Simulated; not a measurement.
# HPb, r2SCAN: a self-consistent calculation at fixed positions

Program: an electronic-structure code (development build), plane waves with its own PAW datasets. The system is an isolated atom, molecule or cluster in a periodic box.

## Input

Lengths are in Å, energies in eV and positions fractional. Keys for the starting density, mixing and convergence are left out.

```yaml
crystal:
  lattice:
    - [8.832189, 0.0, 0.0]
    - [0.0, 9.441533, 0.0]
    - [0.0, 0.0, 10.501901]
  atoms:
    - { symbol: H, position: [0.473436124, 0.444260696, 0.56976715], spin: 1.5 }
    - { symbol: Pb, position: [0.526563876, 0.555739304, 0.43023285], spin: 1.5 }
kpoints:
  mp_grid: { grid: [1, 1, 1], shift: [0.0, 0.0, 0.0] }
magnetization:
  spin_polarized: true
scf:
  occupations: { method: gaussian, width: 0.0637 }
hamiltonian:
  pseudopotentials: { kind: paw }
  xc: r2scan
basis:
  ecutwfc: 500
```

## Result

- Free energy: -11934.1376 eV per cell, -5967.0688 eV per atom (its zero depends on the PAW datasets)
- Energy extrapolated to zero smearing: -11934.1376 eV per cell
- Valence electrons: 15
- k-points at the start of the run: 1
- Spin: collinear
- Total spin moment of the cell: about 1.0 μB

Electrons near each atom are the smooth valence density's integral over a sphere (radii in Å: H 0.66, Pb 1.40). The spheres may overlap, only waves up to 11 Å⁻¹ are summed, and the values aren't ionic charges. The spin moments are the program's own, from other spheres that don't overlap.

| Atom | Electrons | Spin moment, μB |
|---|---|---|
| H 1 | 0.63 | -0.01 |
| Pb 2 | 11.94 | 0.03 |

Long-wave Fourier components of the smooth valence density, as its integral over the cell times exp(-iG·r), in electrons:

| h k l | d, Å | Re | Im |
|---|---|---|---|
| 0 0 1 | 10.502 | -12.7 | -5.05 |
| 0 1 0 | 9.441 | -13.1 | 4.04 |
| 1 0 0 | 8.832 | -13.7 | 1.95 |
| 0 1 1 | 7.021 | 13.1 | 0.97 |
| 0 1 -1 | 7.021 | 9.18 | -7.85 |
| 1 0 1 | 6.760 | 12.5 | 2.93 |
| 1 0 -1 | 6.760 | 10.8 | -6.31 |
| 1 1 0 | 6.450 | 11.0 | -5.29 |
| 1 -1 0 | 6.450 | 12.9 | 2.02 |
| 1 1 1 | 5.496 | -11.9 | 0.79 |
| 1 1 -1 | 5.496 | -6.89 | 8.29 |
| 1 -1 1 | 5.496 | -9.98 | -6.04 |
| 1 -1 -1 | 5.496 | -12.0 | 2.65 |
| 0 0 2 | 5.251 | 7.50 | 7.62 |

This state isn't known to be the ground state.
